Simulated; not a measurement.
# Ta6Au2, a composed functional: a self-consistent calculation at fixed positions

Program: an electronic-structure code (development build), plane waves with its own PAW datasets. The cell is disordered. It was generated, and needn't be a real material.

## Input

Lengths are in Å, energies in eV and positions fractional. Keys for the starting density, mixing and convergence are left out.

```yaml
crystal:
  lattice:
    - [4.808123, 0.642615, -0.230676]
    - [0.763354, 6.321148, -0.372404]
    - [-0.648017, 0.694069, 5.100705]
  atoms:
    - { symbol: Ta, position: [0.011656, 0.967037, 0.165385] }
    - { symbol: Ta, position: [0.714054, 0.324429, 0.364699] }
    - { symbol: Ta, position: [0.573943, 0.755524, 0.145515] }
    - { symbol: Ta, position: [0.041206, 0.597613, 0.90383] }
    - { symbol: Ta, position: [0.165511, 0.518369, 0.430939] }
    - { symbol: Ta, position: [0.239905, 0.040963, 0.696517] }
    - { symbol: Au, position: [0.755353, 0.933443, 0.573698] }
    - { symbol: Au, position: [0.607883, 0.379457, 0.836553] }
kpoints:
  mp_grid: { grid: [4, 3, 4], shift: [0.5, 0.5, 0.0] }
magnetization:
  spin_polarized: false
scf:
  occupations: { method: cold, width: 0.061 }
  lower_state_search: "off"
hamiltonian:
  pseudopotentials: { kind: paw }
  xc: { exchange: rpw86, correlation: lyp }
basis:
  ecutwfc: 420
```

## Result

- Free energy: -86376.4941 eV per cell, -10797.0618 eV per atom (its zero depends on the PAW datasets)
- Energy extrapolated to zero smearing: -86376.4934 eV per cell
- Valence electrons: 116
- k-points at the start of the run: 24
- Spin: not polarised

Electrons near each atom are the smooth valence density's integral over a sphere (radii in Å: Ta 1.40, Au 1.40). The spheres may overlap, only waves up to 11 Å⁻¹ are summed, and the values aren't ionic charges.

| Atom | Electrons |
|---|---|
| Ta 1 | 11.48 |
| Ta 2 | 11.53 |
| Ta 3 | 11.41 |
| Ta 4 | 11.42 |
| Ta 5 | 11.47 |
| Ta 6 | 11.24 |
| Au 7 | 18.38 |
| Au 8 | 18.17 |

Long-wave Fourier components of the smooth valence density, as its integral over the cell times exp(-iG·r), in electrons:

| h k l | d, Å | Re | Im |
|---|---|---|---|
| 0 1 0 | 6.138 | 0.04 | 3.46 |
| 0 0 1 | 5.100 | -5.52 | 7.33 |
| 1 0 0 | 4.628 | 2.16 | 17.5 |
| 1 1 0 | 4.281 | 11.4 | 12.2 |
| 0 1 1 | 4.138 | -2.57 | 5.08 |
| 1 0 -1 | 3.768 | -3.34 | 1.86 |
| 0 1 -1 | 3.738 | -18.1 | 4.85 |
| 1 1 -1 | 3.432 | 12.4 | -8.51 |
| 1 -1 0 | 3.299 | 2.69 | -4.91 |
| 1 0 1 | 3.164 | -2.19 | -8.72 |
| 1 1 1 | 3.144 | 1.64 | -13.4 |
| 0 2 0 | 3.069 | 18.9 | 18.2 |
| 1 -1 -1 | 3.029 | -12.3 | -14.7 |
| 1 2 0 | 2.942 | -8.90 | -24.9 |

This state isn't known to be the ground state.
